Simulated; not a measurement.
# Fe2Rb2S4, r2SCAN: a self-consistent calculation at fixed positions

Program: an electronic-structure code (development build), plane waves with its own PAW datasets. The cell matches entry 1008339 of the Crystallography Open Database, at 0.982 times its volume per atom.

## Input

Lengths are in Å, energies in eV and positions fractional. Keys for the starting density, mixing and convergence are left out.

```yaml
crystal:
  lattice:
    - [3.59019608, 5.82791764, 0.0]
    - [3.59019608, -5.82791764, 0.0]
    - [2.02211097, 0.0, -5.00491129]
  atoms:
    - { symbol: Fe, position: [0.9976, 0.0024, 0.75], spin: 4.0 }
    - { symbol: Fe, position: [0.0024, 0.9976, 0.25], spin: -4.0 }
    - { symbol: Rb, position: [0.3553, 0.6447, 0.75] }
    - { symbol: Rb, position: [0.6447, 0.3553, 0.25] }
    - { symbol: S, position: [0.2966, 0.0844, 0.9019] }
    - { symbol: S, position: [0.9156, 0.7034, 0.5981] }
    - { symbol: S, position: [0.7034, 0.9156, 0.0981] }
    - { symbol: S, position: [0.0844, 0.2966, 0.4019] }
kpoints:
  mp_grid: { grid: [3, 3, 4], shift: [0.5, 0.5, 0.5] }
magnetization:
  spin_polarized: true
scf:
  occupations: { method: fermi_dirac, width: 0.0152 }
hamiltonian:
  pseudopotentials: { kind: paw }
  xc: r2scan
basis:
  ecutwfc: 500
```

## Result

- Free energy: -19159.5157 eV per cell, -2394.9395 eV per atom (its zero depends on the PAW datasets)
- Energy extrapolated to zero smearing: -19159.5157 eV per cell
- Valence electrons: 74
- k-points at the start of the run: 12
- Spin: collinear
- Total spin moment of the cell: about 0.0 μB

Electrons near each atom are the smooth valence density's integral over a sphere (radii in Å: Fe 1.40, Rb 1.40, S 1.32). The spheres may overlap, only waves up to 11 Å⁻¹ are summed, and the values aren't ionic charges. The spin moments are the program's own, from other spheres that don't overlap.

| Atom | Electrons | Spin moment, μB |
|---|---|---|
| Fe 1 | 15.88 | 3.23 |
| Fe 2 | 15.88 | -3.23 |
| Rb 3 | 7.46 | 0.00 |
| Rb 4 | 7.46 | 0.00 |
| S 5 | 5.43 | 0.00 |
| S 6 | 5.43 | 0.00 |
| S 7 | 5.43 | 0.00 |
| S 8 | 5.43 | 0.00 |

Long-wave Fourier components of the smooth valence density, as its integral over the cell times exp(-iG·r), in electrons:

| h k l | d, Å | Re | Im |
|---|---|---|---|
| 1 -1 0 | 5.828 | 29.8 | 0.00 |
| 0 1 0 | 5.781 | 25.6 | 0.00 |
| 1 0 0 | 5.781 | 25.6 | 0.00 |
| 0 1 1 | 4.595 | -3.39 | 0.00 |
| 1 0 1 | 4.595 | 3.39 | 0.00 |
| 1 -1 1 | 3.797 | -2.87 | 0.00 |
| 1 -1 -1 | 3.797 | 2.87 | 0.00 |
| 1 -2 0 | 3.356 | 30.6 | 0.00 |
| 2 -1 0 | 3.356 | 30.6 | 0.00 |
| 1 1 0 | 3.329 | 24.2 | 0.00 |
| 0 1 -1 | 3.291 | 14.4 | 0.00 |
| 1 0 -1 | 3.291 | -14.4 | 0.00 |
| 1 -2 -1 | 3.068 | 3.04 | 0.00 |
| 2 -1 1 | 3.068 | -3.04 | 0.00 |

This state isn't known to be the ground state.
